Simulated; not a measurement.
# Cl2Zn2Cu2, a composed functional: a self-consistent calculation at fixed positions

Program: an electronic-structure code (development build), plane waves with its own PAW datasets. The cell is a known structure type with other elements put in, then strained and with its atoms displaced. It was generated, and needn't be a real material.

## Input

Lengths are in Å, energies in eV and positions fractional. Keys for the starting density, mixing and convergence are left out.

```yaml
crystal:
  lattice:
    - [3.781888, 1.9e-05, -6.1e-05]
    - [1.9e-05, 3.786969, -0.000939]
    - [-0.000103, -0.001592, 6.417359]
  atoms:
    - { symbol: Cl, position: [0.970097, 0.528292, 0.632786] }
    - { symbol: Cl, position: [0.497166, 0.969571, 0.325194] }
    - { symbol: Zn, position: [0.061001, 0.006417, 0.009425] }
    - { symbol: Zn, position: [0.484634, 0.509061, 0.007648] }
    - { symbol: Cu, position: [0.992848, 0.45795, 0.172248] }
    - { symbol: Cu, position: [0.442778, 0.923664, 0.815407] }
kpoints:
  mp_grid: { grid: [5, 5, 3], shift: [0.0, 0.5, 0.0] }
magnetization:
  spin_polarized: false
scf:
  occupations: { method: fermi_dirac, width: 0.0201 }
  lower_state_search: "off"
hamiltonian:
  pseudopotentials: { kind: paw }
  xc:
    exchange: { pbe: { weight: 1.0, kappa: 0.969, mu: 0.257 } }
    correlation: pbe
basis:
  ecutwfc: 420
```

## Result

- Free energy: -22134.3126 eV per cell, -3689.0521 eV per atom (its zero depends on the PAW datasets)
- Energy extrapolated to zero smearing: -22134.3116 eV per cell
- Valence electrons: 76
- k-points at the start of the run: 38
- Spin: not polarised

Electrons near each atom are the smooth valence density's integral over a sphere (radii in Å: Cl 1.28, Zn 1.40, Cu 1.40). The spheres may overlap, only waves up to 11 Å⁻¹ are summed, and the values aren't ionic charges.

| Atom | Electrons |
|---|---|
| Cl 1 | 6.19 |
| Cl 2 | 6.21 |
| Zn 3 | 12.41 |
| Zn 4 | 12.17 |
| Cu 5 | 19.06 |
| Cu 6 | 19.15 |

Long-wave Fourier components of the smooth valence density, as its integral over the cell times exp(-iG·r), in electrons:

| h k l | d, Å | Re | Im |
|---|---|---|---|
| 0 0 1 | 6.417 | 30.4 | -1.42 |
| 0 1 0 | 3.787 | -1.29 | 5.00 |
| 1 0 0 | 3.782 | 0.32 | -8.57 |
| 0 1 -1 | 3.262 | 9.06 | -18.4 |
| 0 1 1 | 3.261 | -10.3 | 18.9 |
| 1 0 -1 | 3.258 | -4.63 | 13.4 |
| 1 0 1 | 3.258 | 4.64 | -26.3 |
| 0 0 2 | 3.209 | -3.46 | -4.00 |
| 1 1 0 | 2.676 | -13.1 | -18.1 |
| 1 -1 0 | 2.676 | -17.6 | 2.68 |
| 1 1 -1 | 2.470 | 2.61 | -11.0 |
| 1 -1 1 | 2.470 | 7.68 | 0.11 |
| 1 -1 -1 | 2.470 | 3.55 | 1.98 |
| 1 1 1 | 2.470 | 12.3 | -5.82 |

This state isn't known to be the ground state.
